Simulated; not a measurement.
# Rh3Pa, PBEsol: a self-consistent calculation at fixed positions

Program: an electronic-structure code (development build), plane waves with its own PAW datasets. The cell is strained, with displaced atoms. It was generated, and needn't be a real material.

## Input

Lengths are in Å, energies in eV and positions fractional. Keys for the starting density, mixing and convergence are left out.

```yaml
crystal:
  lattice:
    - [4.11627, -0.030197, 0.004995]
    - [-0.030197, 4.039214, -0.044659]
    - [0.004995, -0.044659, 4.060397]
  atoms:
    - { symbol: Rh, position: [0.992572, 0.472048, 0.472855] }
    - { symbol: Rh, position: [0.568233, 0.035302, 0.454656] }
    - { symbol: Rh, position: [0.530222, 0.507318, 0.07588] }
    - { symbol: Pa, position: [0.010567, 0.985635, 0.002461] }
kpoints:
  mp_grid: { grid: [5, 5, 5], shift: [0.5, 0.0, 0.5] }
magnetization:
  spin_polarized: false
scf:
  occupations: { method: fermi_dirac }
  lower_state_search: "off"
hamiltonian:
  pseudopotentials: { kind: paw }
  xc: pbesol
basis:
  ecutwfc: 420
```

## Result

- Free energy: -32485.1053 eV per cell, -8121.2763 eV per atom (its zero depends on the PAW datasets)
- Energy extrapolated to zero smearing: -32485.0339 eV per cell
- Valence electrons: 64
- k-points at the start of the run: 63
- Spin: not polarised

Electrons near each atom are the smooth valence density's integral over a sphere (radii in Å: Rh 1.40, Pa 1.40). The spheres may overlap, only waves up to 11 Å⁻¹ are summed, and the values aren't ionic charges.

| Atom | Electrons |
|---|---|
| Rh 1 | 16.54 |
| Rh 2 | 16.60 |
| Rh 3 | 16.54 |
| Pa 4 | 9.98 |

Long-wave Fourier components of the smooth valence density, as its integral over the cell times exp(-iG·r), in electrons:

| h k l | d, Å | Re | Im |
|---|---|---|---|
| 1 0 0 | 4.116 | -4.42 | 8.12 |
| 0 0 1 | 4.060 | -6.57 | -12.0 |
| 0 1 0 | 4.038 | -5.99 | -3.89 |
| 1 -1 0 | 2.904 | -5.84 | 1.38 |
| 0 1 -1 | 2.895 | -3.78 | 1.29 |
| 1 0 1 | 2.893 | -3.66 | 2.30 |
| 1 0 -1 | 2.887 | -8.05 | -8.57 |
| 1 1 0 | 2.861 | -3.92 | 1.68 |
| 0 1 1 | 2.832 | -5.22 | 8.14 |
| 1 -1 1 | 2.382 | 26.5 | -4.38 |
| 1 1 -1 | 2.354 | 24.0 | -4.19 |
| 1 -1 -1 | 2.343 | 25.6 | -4.04 |
| 1 1 1 | 2.324 | 24.0 | -5.11 |
| 2 0 0 | 2.058 | 19.6 | -7.37 |

This state isn't known to be the ground state.
